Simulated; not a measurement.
# O6N2CuTe, PBE: a self-consistent calculation at fixed positions

Program: an electronic-structure code (development build), plane waves with its own PAW datasets. The cell is a known structure type with other elements put in, then strained and with its atoms displaced. It was generated, and needn't be a real material.

## Input

Lengths are in Å, energies in eV and positions fractional. Keys for the starting density, mixing and convergence are left out.

```yaml
crystal:
  lattice:
    - [0.008552, 4.792928, 0.010962]
    - [4.763037, 0.008552, -0.009974]
    - [2.393569, 2.392195, -3.75804]
  atoms:
    - { symbol: O, position: [0.146043, 0.290475, 0.046839] }
    - { symbol: O, position: [0.295179, 0.792913, 0.971579] }
    - { symbol: O, position: [0.814662, 0.721896, 0.98706] }
    - { symbol: O, position: [0.737846, 0.202982, 0.965702] }
    - { symbol: O, position: [0.301921, 0.289527, 0.428225] }
    - { symbol: O, position: [0.712038, 0.71359, 0.590104] }
    - { symbol: "N", position: [0.75127, 0.247577, 0.507371] }
    - { symbol: "N", position: [0.222571, 0.74464, 0.526901] }
    - { symbol: Cu, position: [0.029658, 0.020758, 0.96921] }
    - { symbol: Te, position: [0.490666, 0.521271, 0.021893] }
kpoints:
  mp_grid: { grid: [5, 5, 5], shift: [0.0, 0.5, 0.0] }
magnetization:
  spin_polarized: false
scf:
  occupations: { method: fermi_dirac }
  lower_state_search: "off"
hamiltonian:
  pseudopotentials: { kind: paw }
  xc: pbe
basis:
  ecutwfc: 420
```

## Result

- Free energy: -17741.0695 eV per cell, -1774.1070 eV per atom (its zero depends on the PAW datasets)
- Energy extrapolated to zero smearing: -17740.9630 eV per cell
- Valence electrons: 81
- k-points at the start of the run: 63
- Spin: not polarised

Electrons near each atom are the smooth valence density's integral over a sphere (radii in Å: O 0.95, N 1.02, Cu 1.40, Te 1.40). The spheres may overlap, only waves up to 11 Å⁻¹ are summed, and the values aren't ionic charges.

| Atom | Electrons |
|---|---|
| O 1 | 5.78 |
| O 2 | 6.22 |
| O 3 | 5.96 |
| O 4 | 5.77 |
| O 5 | 6.16 |
| O 6 | 5.90 |
| N 7 | 4.06 |
| N 8 | 4.06 |
| Cu 9 | 21.77 |
| Te 10 | 18.97 |

Long-wave Fourier components of the smooth valence density, as its integral over the cell times exp(-iG·r), in electrons:

| h k l | d, Å | Re | Im |
|---|---|---|---|
| 1 0 0 | 4.050 | 5.53 | -2.68 |
| 1 0 1 | 4.033 | 3.63 | 1.11 |
| 0 1 1 | 4.031 | 0.97 | 5.53 |
| 0 1 0 | 4.016 | 2.85 | -0.31 |
| 0 0 1 | 3.759 | 29.3 | 3.70 |
| 1 1 1 | 3.385 | 26.4 | -3.95 |
| 1 -1 0 | 3.372 | 25.0 | 2.56 |
| 1 -1 -1 | 2.518 | 15.7 | 3.68 |
| 1 1 0 | 2.515 | 18.1 | -5.05 |
| 1 1 2 | 2.515 | 17.7 | 1.78 |
| 1 -1 1 | 2.502 | 17.6 | 2.30 |
| 2 0 1 | 2.396 | 20.6 | -3.75 |
| 0 2 1 | 2.381 | 19.8 | -4.95 |
| 1 0 -1 | 2.225 | 12.2 | -4.55 |

This state isn't known to be the ground state.
